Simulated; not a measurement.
# TmS2Rb, LDA: a self-consistent calculation at fixed positions

Program: an electronic-structure code (development build), plane waves with its own PAW datasets. The cell is a crystal's, with a point defect. It was generated, and needn't be a real material.

## Input

Lengths are in Å, energies in eV and positions fractional. Keys for the starting density, mixing and convergence are left out.

```yaml
crystal:
  lattice:
    - [4.058462, -0.010281, -0.006642]
    - [-2.038134, 3.533792, -0.036104]
    - [-2.044016, 1.100362, 7.30112]
  atoms:
    - { symbol: Tm, position: [0.494259, 0.496925, 0.49989] }
    - { symbol: S, position: [0.218081, 0.757384, 0.694923] }
    - { symbol: S, position: [0.771754, 0.216521, 0.306137] }
    - { symbol: Rb, position: [0.975793, 0.989615, 0.991745] }
kpoints:
  mp_grid: { grid: [5, 5, 3], shift: [0.0, 0.5, 0.5] }
magnetization:
  spin_polarized: false
scf:
  occupations: { method: gaussian, width: 0.0142 }
  lower_state_search: "off"
hamiltonian:
  pseudopotentials: { kind: paw }
  xc: lda
basis:
  ecutwfc: 420
```

## Result

- Free energy: -17598.4310 eV per cell, -4399.6078 eV per atom (its zero depends on the PAW datasets)
- Energy extrapolated to zero smearing: -17598.4289 eV per cell
- Valence electrons: 44
- k-points at the start of the run: 38
- Spin: not polarised

Electrons near each atom are the smooth valence density's integral over a sphere (radii in Å: Tm 1.40, S 1.32, Rb 1.40). The spheres may overlap, only waves up to 11 Å⁻¹ are summed, and the values aren't ionic charges.

| Atom | Electrons |
|---|---|
| Tm 1 | 20.85 |
| S 2 | 5.32 |
| S 3 | 5.30 |
| Rb 4 | 7.50 |

Long-wave Fourier components of the smooth valence density, as the integral over the cell of the density times exp(-iG·r), in electrons:

| h k l | d, Å | Re | Im |
|---|---|---|---|
| 0 0 1 | 7.309 | -17.2 | 0.39 |
| 0 0 2 | 3.655 | 17.0 | 0.59 |
| 0 1 0 | 3.495 | -11.2 | 0.08 |
| 1 -1 -1 | 3.477 | -11.7 | -0.11 |
| 1 0 0 | 3.459 | -10.9 | 0.17 |
| 1 -1 0 | 3.365 | 15.4 | 1.00 |
| 1 0 -1 | 3.357 | 15.2 | 0.85 |
| 0 1 1 | 3.337 | 15.2 | 0.40 |
| 0 1 -1 | 2.997 | 24.6 | 0.76 |
| 1 -1 -2 | 2.954 | 24.5 | -0.04 |
| 1 0 1 | 2.938 | 24.0 | 1.51 |
| 1 0 -2 | 2.759 | -8.97 | -0.24 |
| 1 -1 1 | 2.759 | -8.57 | 0.09 |
| 0 1 2 | 2.720 | -8.89 | 0.48 |

This state isn't known to be the ground state. Spin polarisation was switched off, and a magnetic state may lie much lower.
